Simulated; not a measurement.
# H4Ca8N4, PBE: a self-consistent calculation at fixed positions

Program: an electronic-structure code (development build), plane waves with its own PAW datasets. The cell is strained, with displaced atoms. It was generated, and needn't be a real material.

## Input

Lengths are in Å, energies in eV and positions fractional. Keys for the starting density, mixing and convergence are left out.

```yaml
crystal:
  lattice:
    - [0.203163, 5.114073, 5.059307]
    - [4.769461, 0.068202, 5.194268]
    - [4.917767, 5.39734, -0.080104]
  atoms:
    - { symbol: H, position: [0.982032, 0.0183, 0.980936] }
    - { symbol: H, position: [0.519858, 0.9933, 0.005842] }
    - { symbol: H, position: [0.999977, 0.988341, 0.504247] }
    - { symbol: H, position: [0.009637, 0.499781, 0.010091] }
    - { symbol: Ca, position: [0.274751, 0.228929, 0.252304] }
    - { symbol: Ca, position: [0.237197, 0.752462, 0.758429] }
    - { symbol: Ca, position: [0.24399, 0.277819, 0.739924] }
    - { symbol: Ca, position: [0.770197, 0.249544, 0.757766] }
    - { symbol: Ca, position: [0.751582, 0.249922, 0.259013] }
    - { symbol: Ca, position: [0.759555, 0.738093, 0.765508] }
    - { symbol: Ca, position: [0.253651, 0.759756, 0.243332] }
    - { symbol: Ca, position: [0.776298, 0.736086, 0.231135] }
    - { symbol: "N", position: [0.487445, 0.494456, 0.492897] }
    - { symbol: "N", position: [0.017408, 0.46689, 0.492836] }
    - { symbol: "N", position: [0.49301, 0.49677, 0.989273] }
    - { symbol: "N", position: [0.489448, 0.01879, 0.505103] }
kpoints:
  mp_grid: { grid: [3, 3, 3], shift: [0.5, 0.0, 0.5] }
magnetization:
  spin_polarized: false
scf:
  occupations: { method: fermi_dirac }
  lower_state_search: "off"
hamiltonian:
  pseudopotentials: { kind: paw }
  xc: pbe
basis:
  ecutwfc: 420
```

## Result

- Free energy: -16142.7416 eV per cell, -1008.9213 eV per atom (its zero depends on the PAW datasets)
- Energy extrapolated to zero smearing: -16142.6720 eV per cell
- Valence electrons: 104
- k-points at the start of the run: 14
- Spin: not polarised

Electrons near each atom are the smooth valence density's integral over a sphere (radii in Å: H 0.66, Ca 1.40, N 1.02). The spheres may overlap, only waves up to 11 Å⁻¹ are summed, and the values aren't ionic charges.

| Atom | Electrons |
|---|---|
| H 1 | 0.65 |
| H 2 | 0.65 |
| H 3 | 0.64 |
| H 4 | 0.66 |
| Ca 5 | 8.66 |
| Ca 6 | 8.54 |
| Ca 7 | 8.65 |
| Ca 8 | 8.65 |
| Ca 9 | 8.61 |
| Ca 10 | 8.49 |
| Ca 11 | 8.53 |
| Ca 12 | 8.51 |
| N 13 | 4.66 |
| N 14 | 4.66 |
| N 15 | 4.66 |
| N 16 | 4.61 |

Long-wave Fourier components of the smooth valence density, as its integral over the cell times exp(-iG·r), in electrons:

| h k l | d, Å | Re | Im |
|---|---|---|---|
| 0 0 1 | 5.997 | -6.13 | 0.12 |
| 1 1 1 | 5.890 | 7.01 | 0.46 |
| 0 1 0 | 5.760 | -8.83 | -1.76 |
| 1 0 0 | 5.569 | -5.43 | -1.31 |
| 1 0 1 | 5.208 | 0.23 | 4.74 |
| 1 1 0 | 5.163 | 0.04 | 1.39 |
| 0 1 1 | 4.733 | -0.21 | 2.27 |
| 0 1 -1 | 3.746 | -0.03 | 5.73 |
| 1 1 2 | 3.633 | 0.04 | 3.87 |
| 2 1 1 | 3.592 | 0.07 | 1.91 |
| 1 2 1 | 3.512 | 0.30 | -2.15 |
| 1 0 -1 | 3.466 | 0.17 | 0.49 |
| 1 -1 0 | 3.385 | -0.37 | -1.65 |
| 1 0 2 | 3.209 | -8.99 | -0.88 |

This state isn't known to be the ground state.
